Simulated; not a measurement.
# Co2Se2, a composed functional: a self-consistent calculation at fixed positions

Program: an electronic-structure code (development build), plane waves with its own PAW datasets. The cell matches entry 9008886 of the Crystallography Open Database, at 1.017 times its volume per atom.

## Input

Lengths are in Å, energies in eV and positions fractional. Keys for the starting density, mixing and convergence are left out.

```yaml
crystal:
  lattice:
    - [1.824925, 3.16086, 0.0]
    - [-1.824925, 3.16086, 0.0]
    - [0.0, 0.0, 5.330467]
  atoms:
    - { symbol: Co, position: [0.0, 0.0, 0.0], spin: 3.0 }
    - { symbol: Co, position: [0.0, 0.0, 0.5], spin: 3.0 }
    - { symbol: Se, position: [0.33333, 0.33334, 0.25] }
    - { symbol: Se, position: [0.66666, 0.66667, 0.75] }
kpoints:
  mp_grid: { grid: [6, 6, 4], shift: [0, 0, 0] }
magnetization:
  spin_polarized: true
scf:
  occupations: { method: fermi_dirac }
hamiltonian:
  pseudopotentials: { kind: paw }
  xc:
    exchange: pbe
    correlation: pbe
    exx: [{ coeff: 0.322, omega: 0.483 }, { coeff: 0.044 }]
basis:
  ecutwfc: 420
```

## Result

- Free energy: -21191.4091 eV per cell, -5297.8523 eV per atom (its zero depends on the PAW datasets)
- Energy extrapolated to zero smearing: -21191.3963 eV per cell
- Valence electrons: 66
- k-points at the start of the run: 21
- Spin: collinear
- Total spin moment of the cell: about 4.0 μB

Electrons near each atom are the smooth valence density's integral over a sphere (radii in Å: Co 1.39, Se 1.40). The spheres may overlap, only waves up to 11 Å⁻¹ are summed, and the values aren't ionic charges. The spin moments are the program's own, from other spheres that don't overlap.

| Atom | Electrons | Spin moment, μB |
|---|---|---|
| Co 1 | 16.72 | 1.69 |
| Co 2 | 16.53 | 2.44 |
| Se 3 | 15.27 | -0.06 |
| Se 4 | 15.27 | -0.06 |

Long-wave Fourier components of the smooth valence density, as its integral over the cell times exp(-iG·r), in electrons:

| h k l | d, Å | Re | Im |
|---|---|---|---|
| 0 0 1 | 5.330 | 0.10 | 0.00 |
| 0 1 0 | 3.161 | 14.5 | 0.00 |
| 1 0 0 | 3.161 | 14.5 | 0.00 |
| 1 1 0 | 3.161 | 14.5 | 0.00 |
| 0 1 1 | 2.719 | -17.5 | 0.00 |
| 0 1 -1 | 2.719 | 17.7 | 0.00 |
| 1 0 1 | 2.719 | -17.5 | 0.00 |
| 1 0 -1 | 2.719 | 17.7 | 0.00 |
| 1 1 1 | 2.719 | 17.7 | 0.00 |
| 1 1 -1 | 2.719 | -17.5 | 0.00 |
| 0 0 2 | 2.665 | 3.52 | 0.00 |
| 1 1 2 | 2.038 | 27.4 | 0.00 |
| 1 1 -2 | 2.038 | 27.4 | 0.00 |
| 0 1 2 | 2.038 | 27.4 | 0.00 |

This state isn't known to be the ground state.
